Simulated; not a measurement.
# SnMnF6, PBEsol: a self-consistent calculation at fixed positions

Program: an electronic-structure code (development build), plane waves with its own PAW datasets. The cell is strained, with displaced atoms. It was generated, and needn't be a real material.

## Input

Lengths are in Å, energies in eV and positions fractional. Keys for the starting density, mixing and convergence are left out.

```yaml
crystal:
  lattice:
    - [2.764805, 4.852951, -0.071762]
    - [-2.628181, 4.774071, 0.043067]
    - [-0.145555, -3.223437, 4.686095]
  atoms:
    - { symbol: Sn, position: [0.014092, 0.998534, 0.985601] }
    - { symbol: Mn, position: [0.478116, 0.483207, 0.487649] }
    - { symbol: F, position: [0.407344, 0.82002, 0.244192] }
    - { symbol: F, position: [0.009743, 0.425207, 0.237951] }
    - { symbol: F, position: [0.800809, 0.007598, 0.239431] }
    - { symbol: F, position: [0.577098, 0.207594, 0.754505] }
    - { symbol: F, position: [0.979766, 0.6021, 0.786573] }
    - { symbol: F, position: [0.173582, 0.957146, 0.74166] }
kpoints:
  mp_grid: { grid: [4, 4, 4], shift: [0.5, 0.0, 0.5] }
magnetization:
  spin_polarized: false
scf:
  occupations: { method: fermi_dirac, width: 0.101 }
  lower_state_search: "off"
hamiltonian:
  pseudopotentials: { kind: paw }
  xc: pbesol
basis:
  ecutwfc: 420
```

## Result

- Free energy: -14616.8447 eV per cell, -1827.1056 eV per atom (its zero depends on the PAW datasets)
- Energy extrapolated to zero smearing: -14616.6080 eV per cell
- Valence electrons: 71
- k-points at the start of the run: 32
- Spin: not polarised

Electrons near each atom are the smooth valence density's integral over a sphere (radii in Å: Sn 1.40, Mn 1.40, F 0.96). The spheres may overlap, only waves up to 11 Å⁻¹ are summed, and the values aren't ionic charges.

| Atom | Electrons |
|---|---|
| Sn 1 | 12.81 |
| Mn 2 | 13.44 |
| F 3 | 6.69 |
| F 4 | 6.63 |
| F 5 | 6.59 |
| F 6 | 6.64 |
| F 7 | 6.68 |
| F 8 | 6.72 |

Long-wave Fourier components of the smooth valence density, as its integral over the cell times exp(-iG·r), in electrons:

| h k l | d, Å | Re | Im |
|---|---|---|---|
| 0 0 1 | 4.673 | 0.61 | -0.19 |
| 1 1 -1 | 4.559 | 3.92 | -5.57 |
| 0 1 0 | 4.455 | 4.26 | 0.73 |
| 1 0 0 | 4.453 | 4.81 | -2.26 |
| 1 0 -1 | 4.013 | 18.7 | -0.67 |
| 1 1 0 | 3.958 | 18.4 | 3.83 |
| 0 1 -1 | 3.812 | 16.4 | 0.73 |
| 0 1 1 | 2.845 | 19.0 | 2.63 |
| 1 1 -2 | 2.840 | 20.7 | -0.40 |
| 2 1 -1 | 2.792 | 2.41 | -0.72 |
| 1 0 1 | 2.770 | 21.6 | 3.15 |
| 1 2 -1 | 2.722 | 3.40 | -0.19 |
| 1 -1 0 | 2.694 | 3.43 | -2.54 |
| 1 0 -2 | 2.459 | -6.57 | -2.76 |

This state isn't known to be the ground state.
